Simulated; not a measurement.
# Al2S8P2, r2SCAN: a self-consistent calculation at fixed positions

Program: an electronic-structure code (development build), plane waves with its own PAW datasets. The cell is strained, with displaced atoms. It was generated, and needn't be a real material.

## Input

Lengths are in Å, energies in eV and positions fractional. Keys for the starting density, mixing and convergence are left out.

```yaml
crystal:
  lattice:
    - [5.628707, -0.036731, -0.036608]
    - [-0.037124, 5.771451, -6.6e-05]
    - [-0.059056, -0.000105, 9.068699]
  atoms:
    - { symbol: Al, position: [0.504594, 0.996337, 0.493058] }
    - { symbol: S, position: [0.201259, 0.255243, 0.12816] }
    - { symbol: S, position: [0.784148, 0.717403, 0.125801] }
    - { symbol: S, position: [0.17698, 0.722871, 0.875555] }
    - { symbol: S, position: [0.79508, 0.258234, 0.876224] }
    - { symbol: Al, position: [0.990998, 0.974421, 0.002507] }
    - { symbol: S, position: [0.734025, 0.818826, 0.620877] }
    - { symbol: S, position: [0.258048, 0.203009, 0.631422] }
    - { symbol: S, position: [0.72702, 0.207753, 0.362326] }
    - { symbol: S, position: [0.261641, 0.784477, 0.368601] }
    - { symbol: P, position: [0.008464, 0.485597, 0.00653] }
    - { symbol: P, position: [0.004022, 0.997696, 0.512566] }
kpoints:
  mp_grid: { grid: [3, 3, 2], shift: [0.5, 0.5, 0.0] }
magnetization:
  spin_polarized: false
scf:
  occupations: { method: fermi_dirac }
  lower_state_search: "off"
hamiltonian:
  pseudopotentials: { kind: paw }
  xc: r2scan
basis:
  ecutwfc: 500
```

## Result

- Free energy: -9851.6532 eV per cell, -820.9711 eV per atom (its zero depends on the PAW datasets)
- Energy extrapolated to zero smearing: -9851.6530 eV per cell
- Valence electrons: 64
- k-points at the start of the run: 10
- Spin: not polarised

Electrons near each atom are the smooth valence density's integral over a sphere (radii in Å: Al 1.40, S 1.32, P 1.39). The spheres may overlap, only waves up to 11 Å⁻¹ are summed, and the values aren't ionic charges.

| Atom | Electrons |
|---|---|
| Al 1 | 3.26 |
| S 2 | 5.49 |
| S 3 | 5.44 |
| S 4 | 5.57 |
| S 5 | 5.44 |
| Al 6 | 2.67 |
| S 7 | 5.58 |
| S 8 | 5.40 |
| S 9 | 5.32 |
| S 10 | 5.32 |
| P 11 | 5.38 |
| P 12 | 4.79 |

Long-wave Fourier components of the smooth valence density, as the integral over the cell of the density times exp(-iG·r), in electrons:

| h k l | d, Å | Re | Im |
|---|---|---|---|
| 0 0 1 | 9.068 | 0.51 | -0.56 |
| 0 1 0 | 5.771 | 7.05 | -0.33 |
| 1 0 0 | 5.628 | 11.2 | 0.35 |
| 0 1 -1 | 4.869 | -11.5 | -1.33 |
| 0 1 1 | 4.868 | -11.2 | 0.56 |
| 1 0 -1 | 4.810 | 7.66 | -0.77 |
| 1 0 1 | 4.754 | 7.91 | 1.25 |
| 0 0 2 | 4.534 | 7.66 | -0.54 |
| 1 -1 0 | 4.056 | -1.10 | 0.28 |
| 1 1 0 | 4.003 | -1.06 | 0.86 |
| 1 -1 -1 | 3.715 | -2.30 | -1.08 |
| 1 -1 1 | 3.689 | -3.12 | 0.06 |
| 1 1 -1 | 3.675 | -1.72 | -0.20 |
| 1 1 1 | 3.650 | -3.81 | -0.46 |

This state isn't known to be the ground state.
